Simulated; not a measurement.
# Ge2BaAl2, a composed functional: a self-consistent calculation at fixed positions

Program: an electronic-structure code (development build), plane waves with its own PAW datasets. The cell is strained, with displaced atoms. It was generated, and needn't be a real material.

## Input

Lengths are in Å, energies in eV and positions fractional. Keys for the starting density, mixing and convergence are left out.

```yaml
crystal:
  lattice:
    - [-0.052042, 4.101127, -0.029733]
    - [4.211031, -0.052042, -0.006109]
    - [2.089314, 2.072333, -6.602971]
  atoms:
    - { symbol: Ge, position: [0.317286, 0.3408, 0.239358] }
    - { symbol: Ge, position: [0.598541, 0.619763, 0.761216] }
    - { symbol: Ba, position: [0.993567, 0.991566, 0.999894] }
    - { symbol: Al, position: [0.801324, 0.283474, 0.473203] }
    - { symbol: Al, position: [0.243011, 0.769526, 0.471925] }
kpoints:
  mp_grid: { grid: [5, 5, 3], shift: [0.5, 0.5, 0.5] }
magnetization:
  spin_polarized: false
scf:
  occupations: { method: fermi_dirac }
  lower_state_search: "off"
hamiltonian:
  pseudopotentials: { kind: paw }
  xc: { exchange: { rpw86: 0.26, b88: 0.74 }, correlation: lda }
basis:
  ecutwfc: 420
```

## Result

- Free energy: -15849.6030 eV per cell, -3169.9206 eV per atom (its zero depends on the PAW datasets)
- Energy extrapolated to zero smearing: -15849.5868 eV per cell
- Valence electrons: 44
- k-points at the start of the run: 38
- Spin: not polarised

Electrons near each atom are the smooth valence density's integral over a sphere (radii in Å: Ge 1.40, Ba 1.40, Al 1.40). The spheres may overlap, only waves up to 11 Å⁻¹ are summed, and the values aren't ionic charges.

| Atom | Electrons |
|---|---|
| Ge 1 | 13.30 |
| Ge 2 | 12.98 |
| Ba 3 | 7.44 |
| Al 4 | 2.15 |
| Al 5 | 2.09 |

Long-wave Fourier components of the smooth valence density, as its integral over the cell times exp(-iG·r), in electrons:

| h k l | d, Å | Re | Im |
|---|---|---|---|
| 0 0 1 | 6.585 | 5.20 | -0.72 |
| 0 1 1 | 4.014 | -12.8 | -1.94 |
| 0 1 0 | 4.006 | -9.20 | -1.51 |
| 1 0 1 | 3.931 | -12.9 | -4.54 |
| 1 0 0 | 3.898 | -8.14 | -3.57 |
| 0 0 2 | 3.292 | -15.0 | 0.54 |
| 0 1 2 | 3.043 | 13.8 | 1.50 |
| 0 1 -1 | 3.034 | 17.7 | 1.91 |
| 1 0 2 | 3.018 | 13.6 | 2.89 |
| 1 -1 0 | 2.975 | 21.6 | 2.67 |
| 1 0 -1 | 2.975 | 16.9 | 3.93 |
| 1 1 1 | 2.901 | 19.4 | 7.44 |
| 1 -1 1 | 2.719 | 4.84 | 0.23 |
| 1 -1 -1 | 2.703 | 4.45 | 0.07 |

This state isn't known to be the ground state.
